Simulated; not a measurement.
# Co2B2Er, PBE: a self-consistent calculation at fixed positions

Program: an electronic-structure code (development build), plane waves with its own PAW datasets. The cell is a known structure type with other elements put in, at an estimated volume. It was generated, and needn't be a real material.

## Input

Lengths are in Å, energies in eV and positions fractional. Keys for the starting density, mixing and convergence are left out.

```yaml
crystal:
  lattice:
    - [0.0, 3.580506, 0.0]
    - [3.580506, 0.0, 0.0]
    - [1.790253, 1.790253, -4.663015]
  atoms:
    - { symbol: Co, position: [0.75, 0.25, 0.5] }
    - { symbol: Co, position: [0.25, 0.75, 0.5] }
    - { symbol: B, position: [0.375, 0.375, 0.25] }
    - { symbol: B, position: [0.625, 0.625, 0.75] }
    - { symbol: Er, position: [0.0, 0.0, 0.0] }
kpoints:
  mp_grid: { grid: [5, 5, 4], shift: [0.5, 0.5, 0.0] }
magnetization:
  spin_polarized: false
scf:
  occupations: { method: fermi_dirac, width: 0.0597 }
  lower_state_search: "off"
hamiltonian:
  pseudopotentials: { kind: paw }
  xc: pbe
basis:
  ecutwfc: 420
```

## Result

- Free energy: -22652.0130 eV per cell, -4530.4026 eV per atom (its zero depends on the PAW datasets)
- Energy extrapolated to zero smearing: -22651.8684 eV per cell
- Valence electrons: 62
- k-points at the start of the run: 33
- Spin: not polarised

Electrons near each atom are the smooth valence density's integral over a sphere (radii in Å: Co 1.39, B 1.15, Er 1.40). The spheres may overlap, only waves up to 11 Å⁻¹ are summed, and the values aren't ionic charges.

| Atom | Electrons |
|---|---|
| Co 1 | 17.15 |
| Co 2 | 17.15 |
| B 3 | 2.78 |
| B 4 | 2.78 |
| Er 5 | 20.06 |

Long-wave Fourier components of the smooth valence density, as its integral over the cell times exp(-iG·r), in electrons:

| h k l | d, Å | Re | Im |
|---|---|---|---|
| 0 0 1 | 4.663 | -11.7 | 0.00 |
| 0 1 0 | 3.343 | 13.3 | 0.00 |
| 0 1 1 | 3.343 | 13.3 | 0.00 |
| 1 0 0 | 3.343 | 13.3 | 0.00 |
| 1 0 1 | 3.343 | 13.3 | 0.00 |
| 1 1 1 | 2.532 | -8.02 | 0.00 |
| 1 -1 0 | 2.532 | -8.02 | 0.00 |
| 0 1 2 | 2.347 | 13.2 | 0.00 |
| 0 1 -1 | 2.347 | 13.2 | 0.00 |
| 1 0 2 | 2.347 | 13.2 | 0.00 |
| 1 0 -1 | 2.347 | 13.2 | 0.00 |
| 0 0 2 | 2.332 | 31.8 | 0.00 |
| 1 1 0 | 2.225 | 32.2 | 0.00 |
| 1 1 2 | 2.225 | 32.2 | 0.00 |

This state isn't known to be the ground state.
